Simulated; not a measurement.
# Ge2Ni4O8, PBE: a self-consistent calculation at fixed positions

Program: an electronic-structure code (development build), plane waves with its own PAW datasets. The cell is a known structure type with other elements put in, then strained and with its atoms displaced. It was generated, and needn't be a real material.

## Input

Lengths are in Å, energies in eV and positions fractional. Keys for the starting density, mixing and convergence are left out.

```yaml
crystal:
  lattice:
    - [-0.031472, 4.309583, 4.181417]
    - [4.231636, -0.020702, 4.170646]
    - [4.156941, 4.224118, 0.053994]
  atoms:
    - { symbol: Ge, position: [0.140476, 0.115172, 0.131648] }
    - { symbol: Ge, position: [0.867595, 0.851382, 0.866295] }
    - { symbol: Ni, position: [0.496864, 0.446506, 0.495129] }
    - { symbol: Ni, position: [0.026307, 0.532519, 0.455935] }
    - { symbol: Ni, position: [0.536227, 0.499894, 0.982659] }
    - { symbol: Ni, position: [0.478058, 0.044926, 0.490905] }
    - { symbol: O, position: [0.216387, 0.20705, 0.286957] }
    - { symbol: O, position: [0.285765, 0.680083, 0.765016] }
    - { symbol: O, position: [0.275831, 0.249291, 0.739593] }
    - { symbol: O, position: [0.742771, 0.254095, 0.751272] }
    - { symbol: O, position: [0.753921, 0.251089, 0.221279] }
    - { symbol: O, position: [0.786095, 0.751303, 0.705725] }
    - { symbol: O, position: [0.186293, 0.775334, 0.267016] }
    - { symbol: O, position: [0.734599, 0.752098, 0.243921] }
kpoints:
  mp_grid: { grid: [4, 4, 4], shift: [0.5, 0.0, 0.5] }
magnetization:
  spin_polarized: false
scf:
  occupations: { method: fermi_dirac }
  lower_state_search: "off"
hamiltonian:
  pseudopotentials: { kind: paw }
  xc: pbe
basis:
  ecutwfc: 420
```

## Result

- Free energy: -36477.2595 eV per cell, -2605.5185 eV per atom (its zero depends on the PAW datasets)
- Energy extrapolated to zero smearing: -36476.9763 eV per cell
- Valence electrons: 148
- k-points at the start of the run: 32
- Spin: not polarised

Electrons near each atom are the smooth valence density's integral over a sphere (radii in Å: Ge 1.40, Ni 1.38, O 0.95). The spheres may overlap, only waves up to 11 Å⁻¹ are summed, and the values aren't ionic charges.

| Atom | Electrons |
|---|---|
| Ge 1 | 15.13 |
| Ge 2 | 14.10 |
| Ni 3 | 18.08 |
| Ni 4 | 18.15 |
| Ni 5 | 17.67 |
| Ni 6 | 17.67 |
| O 7 | 5.87 |
| O 8 | 5.55 |
| O 9 | 5.76 |
| O 10 | 5.56 |
| O 11 | 5.69 |
| O 12 | 5.78 |
| O 13 | 5.88 |
| O 14 | 5.61 |

Long-wave Fourier components of the smooth valence density, as its integral over the cell times exp(-iG·r), in electrons:

| h k l | d, Å | Re | Im |
|---|---|---|---|
| 1 0 0 | 4.910 | -14.4 | -1.36 |
| 0 1 0 | 4.894 | -15.5 | -5.18 |
| 1 1 1 | 4.864 | 12.4 | -12.3 |
| 0 0 1 | 4.781 | -17.4 | -3.94 |
| 1 0 1 | 4.276 | -2.96 | 1.44 |
| 0 1 1 | 4.209 | -2.25 | 2.83 |
| 1 1 0 | 4.149 | -2.10 | 10.9 |
| 1 -1 0 | 3.038 | 20.5 | -17.2 |
| 2 1 1 | 3.001 | -18.8 | 3.59 |
| 1 2 1 | 2.970 | -21.4 | 5.21 |
| 1 1 2 | 2.962 | -19.1 | 2.01 |
| 0 1 -1 | 2.954 | 15.9 | 8.72 |
| 1 0 -1 | 2.939 | 19.6 | 14.9 |
| 2 0 1 | 2.594 | -47.8 | -8.22 |

This state isn't known to be the ground state.
